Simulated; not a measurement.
# B2Sn5Rh6Ge, r2SCAN: a self-consistent calculation at fixed positions

Program: an electronic-structure code (development build), plane waves with its own PAW datasets. The cell is a crystal's, with a point defect. It was generated, and needn't be a real material.

## Input

Lengths are in Å, energies in eV and positions fractional. Keys for the starting density, mixing and convergence are left out.

```yaml
crystal:
  lattice:
    - [3.389238, 5.937959, 0.006846]
    - [-3.399383, 5.943816, 0.010167]
    - [-0.002826, 0.00836, 5.758187]
  atoms:
    - { symbol: B, position: [0.007141, 0.996317, 0.501395] }
    - { symbol: Sn, position: [0.041239, 0.58515, 0.007388] }
    - { symbol: Sn, position: [0.602767, 0.409686, 0.035679] }
    - { symbol: Sn, position: [0.388841, 0.003199, 0.972731] }
    - { symbol: B, position: [0.01109, 0.999263, 0.009645] }
    - { symbol: Sn, position: [0.346215, 0.342487, 0.512925] }
    - { symbol: Sn, position: [0.642714, 0.667696, 0.463274] }
    - { symbol: Rh, position: [0.231709, 0.765524, 0.189822] }
    - { symbol: Rh, position: [0.683562, 0.036511, 0.754002] }
    - { symbol: Rh, position: [0.01495, 0.243926, 0.244934] }
    - { symbol: Rh, position: [0.2436, 0.727928, 0.756611] }
    - { symbol: Rh, position: [0.716645, 0.017445, 0.24478] }
    - { symbol: Rh, position: [0.033919, 0.238952, 0.752748] }
    - { symbol: Ge, position: [0.622597, 0.386428, 0.553495] }
kpoints:
  mp_grid: { grid: [3, 3, 3], shift: [0.5, 0.0, 0.0] }
magnetization:
  spin_polarized: false
scf:
  occupations: { method: fermi_dirac }
  lower_state_search: "off"
hamiltonian:
  pseudopotentials: { kind: paw }
  xc: r2scan
basis:
  ecutwfc: 500
```

## Result

- Free energy: -73296.4394 eV per cell, -5235.4600 eV per atom (its zero depends on the PAW datasets)
- Energy extrapolated to zero smearing: -73296.3417 eV per cell
- Valence electrons: 192
- k-points at the start of the run: 14
- Spin: not polarised

Electrons near each atom are the smooth valence density's integral over a sphere (radii in Å: B 1.15, Sn 1.40, Rh 1.40, Ge 1.40). The spheres may overlap, only waves up to 11 Å⁻¹ are summed, and the values aren't ionic charges.

| Atom | Electrons |
|---|---|
| B 1 | 2.58 |
| Sn 2 | 12.41 |
| Sn 3 | 12.40 |
| Sn 4 | 12.52 |
| B 5 | 3.19 |
| Sn 6 | 12.72 |
| Sn 7 | 12.60 |
| Rh 8 | 16.89 |
| Rh 9 | 16.45 |
| Rh 10 | 16.44 |
| Rh 11 | 16.60 |
| Rh 12 | 16.31 |
| Rh 13 | 16.46 |
| Ge 14 | 14.23 |

Long-wave Fourier components of the smooth valence density, as its integral over the cell times exp(-iG·r), in electrons:

| h k l | d, Å | Re | Im |
|---|---|---|---|
| 1 1 0 | 5.941 | 25.1 | 1.95 |
| 0 1 0 | 5.899 | 5.24 | -13.5 |
| 1 0 0 | 5.890 | -2.64 | -1.72 |
| 0 0 1 | 5.758 | 7.59 | 2.15 |
| 1 1 1 | 4.141 | -6.42 | 0.05 |
| 1 1 -1 | 4.129 | 0.74 | 1.49 |
| 0 1 1 | 4.125 | 17.5 | 9.97 |
| 1 0 1 | 4.119 | 20.5 | -20.1 |
| 1 0 -1 | 4.116 | 9.09 | -9.13 |
| 0 1 -1 | 4.116 | 7.73 | 12.0 |
| 1 2 0 | 3.424 | -26.2 | 22.4 |
| 2 1 0 | 3.418 | -18.7 | -25.9 |
| 1 -1 0 | 3.394 | -19.7 | 16.1 |
| 2 2 0 | 2.970 | -10.5 | -0.56 |

This state isn't known to be the ground state.
